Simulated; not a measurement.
# F2Al2Cu2S2, HSE06: a self-consistent calculation at fixed positions

Program: an electronic-structure code (development build), plane waves with its own PAW datasets. The cell is a known structure type with other elements put in, at an estimated volume. It was generated, and needn't be a real material.

## Input

Lengths are in Å, energies in eV and positions fractional. Keys for the starting density, mixing and convergence are left out.

```yaml
crystal:
  lattice:
    - [3.626562, 0.0, 0.0]
    - [0.0, 3.626562, 0.0]
    - [0.0, 0.0, 7.936376]
  atoms:
    - { symbol: F, position: [0.25, 0.75, 0.5] }
    - { symbol: F, position: [0.75, 0.25, 0.5] }
    - { symbol: Al, position: [0.25, 0.25, 0.1708] }
    - { symbol: Al, position: [0.75, 0.75, 0.8292] }
    - { symbol: Cu, position: [0.25, 0.75, 0.0] }
    - { symbol: Cu, position: [0.75, 0.25, 0.0] }
    - { symbol: S, position: [0.25, 0.25, 0.6646] }
    - { symbol: S, position: [0.75, 0.75, 0.3354] }
kpoints:
  mp_grid: { grid: [3, 3, 2], shift: [0, 0, 0] }
magnetization:
  spin_polarized: false
scf:
  occupations: { method: fermi_dirac }
hamiltonian:
  pseudopotentials: { kind: paw }
  xc: hse06
total_charge: 1
basis:
  ecutwfc: 420
```

## Result

The hybrid ran on the mesh above. Its free energy and density were then corrected to a 5×5×3 mesh, by adding the change that a PBE run showed between the two meshes.

- Free energy: -17745.4937 eV per cell, -2218.1867 eV per atom (its zero depends on the PAW datasets)
- Valence electrons: 69
- k-points at the start of the run: 6
- Spin: not polarised

Electrons near each atom are the smooth valence density's integral over a sphere (radii in Å: F 0.96, Al 1.40, Cu 1.40, S 1.32). The spheres may overlap, only waves up to 11 Å⁻¹ are summed, and the values aren't ionic charges.

| Atom | Electrons |
|---|---|
| F 1 | 6.65 |
| F 2 | 6.65 |
| Al 3 | 2.21 |
| Al 4 | 2.21 |
| Cu 5 | 19.00 |
| Cu 6 | 19.00 |
| S 7 | 4.86 |
| S 8 | 4.86 |

Long-wave Fourier components of the smooth valence density, as its integral over the cell times exp(-iG·r), in electrons:

| h k l | d, Å | Re | Im |
|---|---|---|---|
| 0 0 1 | 7.936 | 19.7 | 0.00 |
| 0 0 2 | 3.968 | 39.7 | 0.00 |
| 0 1 1 | 3.299 | 3.99 | 0.00 |
| 0 1 -1 | 3.299 | -3.99 | 0.00 |
| 1 0 1 | 3.299 | 3.99 | 0.00 |
| 1 0 -1 | 3.299 | -3.99 | 0.00 |
| 0 1 2 | 2.677 | -3.86 | 0.00 |
| 0 1 -2 | 2.677 | 3.86 | 0.00 |
| 1 0 2 | 2.677 | -3.86 | 0.00 |
| 1 0 -2 | 2.677 | 3.86 | 0.00 |
| 0 0 3 | 2.646 | 20.7 | 0.00 |
| 1 1 0 | 2.564 | 33.3 | 0.00 |
| 1 -1 0 | 2.564 | -33.3 | 0.00 |
| 1 1 1 | 2.440 | 17.8 | 0.00 |

This state isn't known to be the ground state.
